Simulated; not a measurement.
# GdPb2Al3, HSE06: a self-consistent calculation at fixed positions

Program: an electronic-structure code (development build), plane waves with its own PAW datasets. The cell is a known structure type with other elements put in, at an estimated volume. It was generated, and needn't be a real material.

## Input

Lengths are in Å, energies in eV and positions fractional. Keys for the starting density, mixing and convergence are left out.

```yaml
crystal:
  lattice:
    - [5.907243, 0.0, 0.0]
    - [-2.953621, 5.115827, 0.0]
    - [0.0, 0.0, 4.594534]
  atoms:
    - { symbol: Gd, position: [0.0, 0.0, 0.0], spin: 7.0 }
    - { symbol: Pb, position: [0.3333, 0.6667, 0.0] }
    - { symbol: Pb, position: [0.6666, 0.3333, 0.0] }
    - { symbol: Al, position: [0.5, 0.0, 0.5] }
    - { symbol: Al, position: [0.5, 0.5, 0.5] }
    - { symbol: Al, position: [0.0, 0.5, 0.5] }
kpoints:
  mp_grid: { grid: [2, 2, 2], shift: [0, 0, 0] }
magnetization:
  spin_polarized: true
scf:
  occupations: { method: fermi_dirac }
hamiltonian:
  pseudopotentials: { kind: paw }
  xc: hse06
basis:
  ecutwfc: 420
```

## Result

The hybrid ran on the mesh above. Its free energy and density were then corrected to a 4×4×4 mesh, by adding the change that a PBE run showed between the two meshes.

- Free energy: -34767.5953 eV per cell, -5794.5992 eV per atom (its zero depends on the PAW datasets)
- Valence electrons: 55
- k-points at the start of the run: 6
- Spin: collinear
- Total spin moment of the cell: about 7.0 μB

Electrons near each atom are the smooth valence density's integral over a sphere (radii in Å: Gd 1.40, Pb 1.40, Al 1.40). The spheres may overlap, only waves up to 11 Å⁻¹ are summed, and the values aren't ionic charges. The spin moments are the program's own, from other spheres that don't overlap.

| Atom | Electrons | Spin moment, μB |
|---|---|---|
| Gd 1 | 15.53 | 7.23 |
| Pb 2 | 12.28 | 0.02 |
| Pb 3 | 12.28 | 0.02 |
| Al 4 | 2.00 | -0.02 |
| Al 5 | 2.00 | -0.02 |
| Al 6 | 2.00 | -0.02 |

Long-wave Fourier components of the smooth valence density, as its integral over the cell times exp(-iG·r), in electrons:

| h k l | d, Å | Re | Im |
|---|---|---|---|
| 0 1 0 | 5.116 | 1.58 | 0.00 |
| 1 -1 0 | 5.116 | 1.57 | 0.00 |
| 1 0 0 | 5.116 | 1.57 | 0.00 |
| 0 0 1 | 4.595 | 30.0 | 0.00 |
| 0 1 1 | 3.418 | 3.67 | 0.00 |
| 0 1 -1 | 3.418 | 3.67 | 0.00 |
| 1 0 1 | 3.418 | 3.67 | 0.00 |
| 1 0 -1 | 3.418 | 3.67 | 0.00 |
| 1 -1 1 | 3.418 | 3.67 | 0.00 |
| 1 -1 -1 | 3.418 | 3.67 | 0.00 |
| 1 1 0 | 2.954 | 24.4 | 0.00 |
| 1 -2 0 | 2.954 | 24.4 | 0.00 |
| 2 -1 0 | 2.954 | 24.4 | 0.01 |
| 0 2 0 | 2.558 | 2.91 | 0.00 |

This state isn't known to be the ground state.
